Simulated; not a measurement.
# Te8Fe2Y2, LDA: a self-consistent calculation at fixed positions

Program: an electronic-structure code (development build), plane waves with its own PAW datasets. The cell is a known structure type with other elements put in, at an estimated volume. It was generated, and needn't be a real material.

## Input

Lengths are in Å, energies in eV and positions fractional. Keys for the starting density, mixing and convergence are left out.

```yaml
crystal:
  lattice:
    - [-7.17801, 0.0, 0.0]
    - [0.0, 0.0, 5.216791]
    - [0.0, 9.149686, 2.608396]
  atoms:
    - { symbol: Te, position: [0.9926, 0.0799, 0.8402] }
    - { symbol: Te, position: [0.4926, 0.9201, 0.1598] }
    - { symbol: Te, position: [0.2764, 0.669, 0.662] }
    - { symbol: Te, position: [0.7764, 0.331, 0.338] }
    - { symbol: Fe, position: [0.99884, 0.58647, 0.82706] }
    - { symbol: Fe, position: [0.49884, 0.41353, 0.17294] }
    - { symbol: "Y", position: [0.54, 0.15076, 0.69848] }
    - { symbol: "Y", position: [0.04, 0.84924, 0.30152] }
    - { symbol: Te, position: [0.801, 0.6989, 0.6022] }
    - { symbol: Te, position: [0.301, 0.3011, 0.3978] }
    - { symbol: Te, position: [0.1645, 0.4689, 0.0622] }
    - { symbol: Te, position: [0.6645, 0.5311, 0.9378] }
kpoints:
  mp_grid: { grid: [3, 4, 2], shift: [0.5, 0.0, 0.0] }
magnetization:
  spin_polarized: false
scf:
  occupations: { method: fermi_dirac, width: 0.0141 }
  lower_state_search: "off"
hamiltonian:
  pseudopotentials: { kind: paw }
  xc: lda
basis:
  ecutwfc: 420
```

## Result

- Free energy: -70951.5699 eV per cell, -5912.6308 eV per atom (its zero depends on the PAW datasets)
- Energy extrapolated to zero smearing: -70951.5600 eV per cell
- Valence electrons: 182
- k-points at the start of the run: 12
- Spin: not polarised

Electrons near each atom are the smooth valence density's integral over a sphere (radii in Å: Te 1.40, Fe 1.40, Y 1.40). The spheres may overlap, only waves up to 11 Å⁻¹ are summed, and the values aren't ionic charges.

| Atom | Electrons |
|---|---|
| Te 1 | 14.06 |
| Te 2 | 14.06 |
| Te 3 | 14.10 |
| Te 4 | 14.10 |
| Fe 5 | 16.04 |
| Fe 6 | 16.04 |
| Y 7 | 8.71 |
| Y 8 | 8.71 |
| Te 9 | 14.14 |
| Te 10 | 14.14 |
| Te 11 | 14.14 |
| Te 12 | 14.14 |

Long-wave Fourier components of the smooth valence density, as its integral over the cell times exp(-iG·r), in electrons:

| h k l | d, Å | Re | Im |
|---|---|---|---|
| 0 0 1 | 9.150 | 12.0 | 0.00 |
| 1 0 1 | 5.647 | -6.75 | 28.7 |
| 1 0 -1 | 5.647 | 6.75 | -28.7 |
| 0 1 0 | 5.017 | -38.2 | 0.00 |
| 0 1 1 | 5.017 | -38.2 | 0.00 |
| 0 0 2 | 4.575 | -24.4 | 0.00 |
| 1 1 0 | 4.112 | -1.60 | 14.6 |
| 1 1 1 | 4.112 | 1.60 | -14.6 |
| 1 -1 0 | 4.112 | 1.60 | -14.6 |
| 1 -1 -1 | 4.112 | -1.60 | 14.6 |
| 0 1 2 | 3.965 | 12.9 | 0.00 |
| 0 1 -1 | 3.965 | 12.9 | 0.00 |
| 1 0 2 | 3.858 | -12.2 | 37.9 |
| 1 0 -2 | 3.858 | 12.2 | -37.9 |

This state isn't known to be the ground state.
